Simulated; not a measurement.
# Rb2O6N2, a composed functional: a self-consistent calculation at fixed positions

Program: an electronic-structure code (development build), plane waves with its own PAW datasets. The cell is disordered. It was generated, and needn't be a real material.

## Input

Lengths are in Å, energies in eV and positions fractional. Keys for the starting density, mixing and convergence are left out.

```yaml
crystal:
  lattice:
    - [5.92992, 0.086733, -0.79351]
    - [0.679307, 4.802361, 0.99102]
    - [0.321782, 0.384305, 5.444363]
  atoms:
    - { symbol: Rb, position: [0.019831, 0.475902, 0.890918] }
    - { symbol: Rb, position: [0.493396, 0.907455, 0.949409] }
    - { symbol: O, position: [0.143922, 0.188103, 0.415939] }
    - { symbol: O, position: [0.327082, 0.856775, 0.457583] }
    - { symbol: O, position: [0.545472, 0.550125, 0.559043] }
    - { symbol: O, position: [0.943355, 0.899078, 0.144019] }
    - { symbol: O, position: [0.728243, 0.25336, 0.514144] }
    - { symbol: O, position: [0.906123, 0.514184, 0.373154] }
    - { symbol: "N", position: [0.225085, 0.531893, 0.423501] }
    - { symbol: "N", position: [0.919436, 0.962188, 0.457694] }
kpoints:
  mp_grid: { grid: [3, 4, 4], shift: [0.5, 0.0, 0.0] }
magnetization:
  spin_polarized: false
scf:
  occupations: { method: fermi_dirac, width: 0.0595 }
  lower_state_search: "off"
hamiltonian:
  pseudopotentials: { kind: paw }
  xc: { exchange: { b88: 0.12, pbe: 0.88 }, correlation: lyp }
basis:
  ecutwfc: 420
```

## Result

- Free energy: -10691.7635 eV per cell, -1069.1763 eV per atom (its zero depends on the PAW datasets)
- Energy extrapolated to zero smearing: -10691.7227 eV per cell
- Valence electrons: 64
- k-points at the start of the run: 26
- Spin: not polarised

Electrons near each atom are the smooth valence density's integral over a sphere (radii in Å: Rb 1.40, O 0.95, N 1.02). The spheres may overlap, only waves up to 11 Å⁻¹ are summed, and the values aren't ionic charges.

| Atom | Electrons |
|---|---|
| Rb 1 | 7.50 |
| Rb 2 | 7.45 |
| O 3 | 5.35 |
| O 4 | 5.35 |
| O 5 | 5.32 |
| O 6 | 5.34 |
| O 7 | 5.32 |
| O 8 | 5.29 |
| N 9 | 4.27 |
| N 10 | 4.24 |

Long-wave Fourier components of the smooth valence density, as the integral over the cell of the density times exp(-iG·r), in electrons:

| h k l | d, Å | Re | Im |
|---|---|---|---|
| 1 0 0 | 5.900 | 9.05 | -0.55 |
| 0 0 1 | 5.223 | -17.1 | -6.64 |
| 0 1 0 | 4.705 | -1.84 | 3.60 |
| 1 0 -1 | 4.148 | 1.63 | 10.2 |
| 0 1 1 | 4.137 | 7.39 | 1.51 |
| 1 1 0 | 3.981 | -0.16 | -6.25 |
| 1 0 1 | 3.710 | -1.21 | -7.12 |
| 1 1 1 | 3.458 | -11.3 | 3.58 |
| 1 -1 0 | 3.436 | -5.90 | 3.65 |
| 1 -1 -1 | 3.321 | -0.97 | 6.34 |
| 0 1 -1 | 3.083 | 3.87 | 8.71 |
| 2 0 0 | 2.950 | 7.61 | 3.60 |
| 1 1 -1 | 2.937 | -13.7 | 6.24 |
| 2 0 -1 | 2.701 | 6.37 | -2.36 |

This state isn't known to be the ground state.
